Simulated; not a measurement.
# Sn2Zr2F12, r2SCAN: a self-consistent calculation at fixed positions

Program: an electronic-structure code (development build), plane waves with its own PAW datasets. The cell is strained, with displaced atoms. It was generated, and needn't be a real material.

## Input

Lengths are in Å, energies in eV and positions fractional. Keys for the starting density, mixing and convergence are left out.

```yaml
crystal:
  lattice:
    - [6.644857, -0.03518, -0.034128]
    - [-0.027936, 5.149932, 0.015546]
    - [-2.918112, 0.034156, 6.330359]
  atoms:
    - { symbol: Sn, position: [0.720686, 0.989131, 0.237778] }
    - { symbol: Sn, position: [0.271051, 0.97572, 0.764383] }
    - { symbol: Zr, position: [0.710618, 0.497631, 0.734229] }
    - { symbol: Zr, position: [0.275411, 0.536593, 0.263175] }
    - { symbol: F, position: [0.697223, 0.199823, 0.952374] }
    - { symbol: F, position: [0.832166, 0.177477, 0.574414] }
    - { symbol: F, position: [0.343615, 0.79722, 0.102701] }
    - { symbol: F, position: [0.171761, 0.810513, 0.42291] }
    - { symbol: F, position: [0.930105, 0.707537, 0.047881] }
    - { symbol: F, position: [0.589778, 0.712194, 0.45139] }
    - { symbol: F, position: [0.042401, 0.326364, 0.969007] }
    - { symbol: F, position: [0.427645, 0.294991, 0.536545] }
    - { symbol: F, position: [0.517515, 0.711117, 0.774702] }
    - { symbol: F, position: [0.999211, 0.676153, 0.69762] }
    - { symbol: F, position: [0.488232, 0.345781, 0.216899] }
    - { symbol: F, position: [0.047853, 0.29812, 0.296743] }
kpoints:
  mp_grid: { grid: [3, 4, 3], shift: [0.0, 0.5, 0.0] }
magnetization:
  spin_polarized: false
scf:
  occupations: { method: fermi_dirac, width: 0.0564 }
  lower_state_search: "off"
hamiltonian:
  pseudopotentials: { kind: paw }
  xc: r2scan
basis:
  ecutwfc: 500
```

## Result

- Free energy: -30200.7435 eV per cell, -1887.5465 eV per atom (its zero depends on the PAW datasets)
- Energy extrapolated to zero smearing: -30200.7435 eV per cell
- Valence electrons: 136
- k-points at the start of the run: 18
- Spin: not polarised

Electrons near each atom are the smooth valence density's integral over a sphere (radii in Å: Sn 1.40, Zr 1.40, F 0.96). The spheres may overlap, only waves up to 11 Å⁻¹ are summed, and the values aren't ionic charges.

| Atom | Electrons |
|---|---|
| Sn 1 | 11.91 |
| Sn 2 | 11.96 |
| Zr 3 | 10.28 |
| Zr 4 | 10.62 |
| F 5 | 6.75 |
| F 6 | 6.71 |
| F 7 | 6.84 |
| F 8 | 6.75 |
| F 9 | 6.74 |
| F 10 | 6.82 |
| F 11 | 6.75 |
| F 12 | 6.80 |
| F 13 | 6.89 |
| F 14 | 6.73 |
| F 15 | 6.84 |
| F 16 | 6.76 |

Long-wave Fourier components of the smooth valence density, as its integral over the cell times exp(-iG·r), in electrons:

| h k l | d, Å | Re | Im |
|---|---|---|---|
| 0 0 1 | 6.315 | -1.48 | -3.49 |
| 1 0 0 | 6.020 | -5.86 | 0.43 |
| 1 0 -1 | 5.735 | 12.2 | 0.92 |
| 0 1 0 | 5.150 | -4.32 | 5.44 |
| 0 1 1 | 4.003 | -3.10 | -0.29 |
| 0 1 -1 | 3.979 | 5.12 | -1.35 |
| 1 -1 0 | 3.927 | -10.5 | 3.86 |
| 1 1 0 | 3.899 | 9.64 | -1.21 |
| 1 -1 -1 | 3.855 | -40.4 | 3.83 |
| 1 1 -1 | 3.809 | -34.9 | -0.90 |
| 1 0 1 | 3.653 | 0.67 | 3.47 |
| 1 0 -2 | 3.464 | 3.02 | 4.77 |
| 2 0 -1 | 3.317 | 2.93 | 2.43 |
| 0 0 2 | 3.158 | -15.7 | -3.25 |

This state isn't known to be the ground state.
